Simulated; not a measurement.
# B2La2Ni2Rh2, PBE with spin-orbit coupling: a self-consistent calculation at fixed positions

Program: an electronic-structure code (development build), plane waves with its own PAW datasets. The cell is a known structure type with other elements put in, at an estimated volume. It was generated, and needn't be a real material.

## Input

Lengths are in Å, energies in eV and positions fractional. Keys for the starting density, mixing and convergence are left out.

```yaml
crystal:
  lattice:
    - [3.827261, 0.0, 0.0]
    - [0.0, 3.827261, 0.0]
    - [0.0, 0.0, 7.839215]
  atoms:
    - { symbol: B, position: [0.75, 0.75, 0.44] }
    - { symbol: B, position: [0.25, 0.25, 0.56] }
    - { symbol: La, position: [0.25, 0.25, 0.17] }
    - { symbol: La, position: [0.75, 0.75, 0.83] }
    - { symbol: Ni, position: [0.75, 0.75, 0.18], spin: 2, spin_axis: [0.0, 0.0, 1.0] }
    - { symbol: Ni, position: [0.25, 0.25, 0.82], spin: 2, spin_axis: [0.0, 0.0, 1.0] }
    - { symbol: Rh, position: [0.75, 0.25, 0.5], spin: 1, spin_axis: [0.0, 0.0, 1.0] }
    - { symbol: Rh, position: [0.25, 0.75, 0.5], spin: 1, spin_axis: [0.0, 0.0, 1.0] }
kpoints:
  mp_grid: { grid: [5, 5, 3], shift: [0.0, 0.0, 0.5] }
magnetization:
  noncollinear: true
  spin_orbit: true
scf:
  occupations: { method: fermi_dirac }
hamiltonian:
  pseudopotentials: { kind: paw_fr }
  xc: pbe
basis:
  ecutwfc: 420
```

## Result

- Free energy: -37313.1118 eV per cell, -4664.1390 eV per atom (its zero depends on the PAW datasets)
- Energy extrapolated to zero smearing: -37313.0701 eV per cell
- Valence electrons: 98
- k-points at the start of the run: 12
- Spin: spinor wavefunctions, with every site's spin moment under 0.01 μB

Electrons near each atom are the smooth valence density's integral over a sphere (radii in Å: B 1.15, La 1.40, Ni 1.38, Rh 1.40). The spheres may overlap, only waves up to 11 Å⁻¹ are summed, and the values aren't ionic charges.

| Atom | Electrons |
|---|---|
| B 1 | 3.69 |
| B 2 | 3.69 |
| La 3 | 8.51 |
| La 4 | 8.51 |
| Ni 5 | 17.97 |
| Ni 6 | 17.97 |
| Rh 7 | 17.24 |
| Rh 8 | 17.24 |

Long-wave Fourier components of the smooth valence density, as its integral over the cell times exp(-iG·r), in electrons:

| h k l | d, Å | Re | Im |
|---|---|---|---|
| 0 0 1 | 7.839 | -12.9 | 0.00 |
| 0 0 2 | 3.920 | 2.71 | 0.00 |
| 0 1 1 | 3.439 | 18.7 | 0.00 |
| 0 1 -1 | 3.439 | -18.7 | 0.00 |
| 1 0 1 | 3.439 | 18.7 | 0.00 |
| 1 0 -1 | 3.439 | -18.7 | 0.00 |
| 0 1 2 | 2.738 | 12.7 | 0.00 |
| 0 1 -2 | 2.738 | -12.7 | 0.00 |
| 1 0 2 | 2.738 | 12.7 | 0.00 |
| 1 0 -2 | 2.738 | -12.7 | 0.00 |
| 1 1 0 | 2.706 | -15.3 | 0.00 |
| 1 -1 0 | 2.706 | 15.3 | 0.00 |
| 0 0 3 | 2.613 | -50.3 | 0.00 |
| 1 1 1 | 2.558 | -30.0 | 0.00 |

This state isn't known to be the ground state.
